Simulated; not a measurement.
# Cs2Cu4Cl6, a composed functional +U: a self-consistent calculation at fixed positions

Program: an electronic-structure code (development build), plane waves with its own PAW datasets. The cell matches entry 7246301 of the Crystallography Open Database, at 1.039 times its volume per atom.

## Input

Lengths are in Å, energies in eV and positions fractional. Keys for the starting density, mixing and convergence are left out.

```yaml
crystal:
  lattice:
    - [4.810649, 6.020503, 0.0]
    - [4.810649, -6.020503, 0.0]
    - [0.0, 0.0, -5.666976]
  atoms:
    - { symbol: Cs, position: [0.6846, 0.3154, 0.75] }
    - { symbol: Cs, position: [0.3154, 0.6846, 0.25] }
    - { symbol: Cu, position: [0.8358, 0.8358, 0.0] }
    - { symbol: Cu, position: [0.1642, 0.1642, 0.5] }
    - { symbol: Cu, position: [0.1642, 0.1642, 0.0] }
    - { symbol: Cu, position: [0.8358, 0.8358, 0.5] }
    - { symbol: Cl, position: [0.1133, 0.8867, 0.75] }
    - { symbol: Cl, position: [0.8867, 0.1133, 0.25] }
    - { symbol: Cl, position: [0.5992, 0.831, 0.75] }
    - { symbol: Cl, position: [0.4008, 0.169, 0.25] }
    - { symbol: Cl, position: [0.831, 0.5992, 0.25] }
    - { symbol: Cl, position: [0.169, 0.4008, 0.75] }
kpoints:
  mp_grid: { grid: [3, 3, 3], shift: [0.5, 0.5, 0.0] }
magnetization:
  spin_polarized: false
scf:
  occupations: { method: fermi_dirac }
  lower_state_search: "off"
hamiltonian:
  pseudopotentials: { kind: paw }
  xc: { exchange: r2scan, correlation: pbe }
  hubbard:
    projectors: all-electron-ortho-atomic
    sites: [{ species: Cu, l: d, u: 4.01, j: 0.99 }]
basis:
  ecutwfc: 500
```

## Result

- Free energy: -44408.4699 eV per cell, -3700.7058 eV per atom (its zero depends on the PAW datasets)
- Energy extrapolated to zero smearing: -44408.4699 eV per cell
- Valence electrons: 136
- k-points at the start of the run: 8
- Spin: not polarised

Electrons near each atom are the smooth valence density's integral over a sphere (radii in Å: Cs 1.40, Cu 1.40, Cl 1.28). The spheres may overlap, only waves up to 11 Å⁻¹ are summed, and the values aren't ionic charges.

| Atom | Electrons |
|---|---|
| Cs 1 | 6.69 |
| Cs 2 | 6.69 |
| Cu 3 | 18.45 |
| Cu 4 | 18.45 |
| Cu 5 | 18.45 |
| Cu 6 | 18.45 |
| Cl 7 | 6.28 |
| Cl 8 | 6.28 |
| Cl 9 | 6.30 |
| Cl 10 | 6.30 |
| Cl 11 | 6.30 |
| Cl 12 | 6.30 |

Eigenvalues of the Hubbard occupation matrices (for one spin):

- Cu 3 3d: 0.99 0.99 0.99 0.99 1.00
- Cu 4 3d: 0.99 0.99 0.99 0.99 1.00
- Cu 5 3d: 0.99 0.99 0.99 0.99 1.00
- Cu 6 3d: 0.99 0.99 0.99 0.99 1.00

Long-wave Fourier components of the smooth valence density, as its integral over the cell times exp(-iG·r), in electrons:

| h k l | d, Å | Re | Im |
|---|---|---|---|
| 0 1 0 | 7.516 | 36.7 | 0.00 |
| 1 0 0 | 7.516 | 36.7 | 0.00 |
| 1 -1 0 | 6.021 | 65.9 | 0.00 |
| 1 1 0 | 4.811 | -29.8 | 0.00 |
| 0 1 1 | 4.525 | -0.20 | 0.00 |
| 0 1 -1 | 4.525 | 0.20 | 0.00 |
| 1 0 1 | 4.525 | 0.20 | 0.00 |
| 1 0 -1 | 4.525 | -0.20 | 0.00 |
| 1 -1 1 | 4.127 | -2.90 | 0.00 |
| 1 -1 -1 | 4.127 | 2.90 | 0.00 |
| 0 2 0 | 3.758 | -36.5 | 0.00 |
| 2 0 0 | 3.758 | -36.5 | 0.00 |
| 1 -2 0 | 3.704 | 37.9 | 0.00 |
| 2 -1 0 | 3.704 | 37.9 | 0.00 |

This state isn't known to be the ground state.
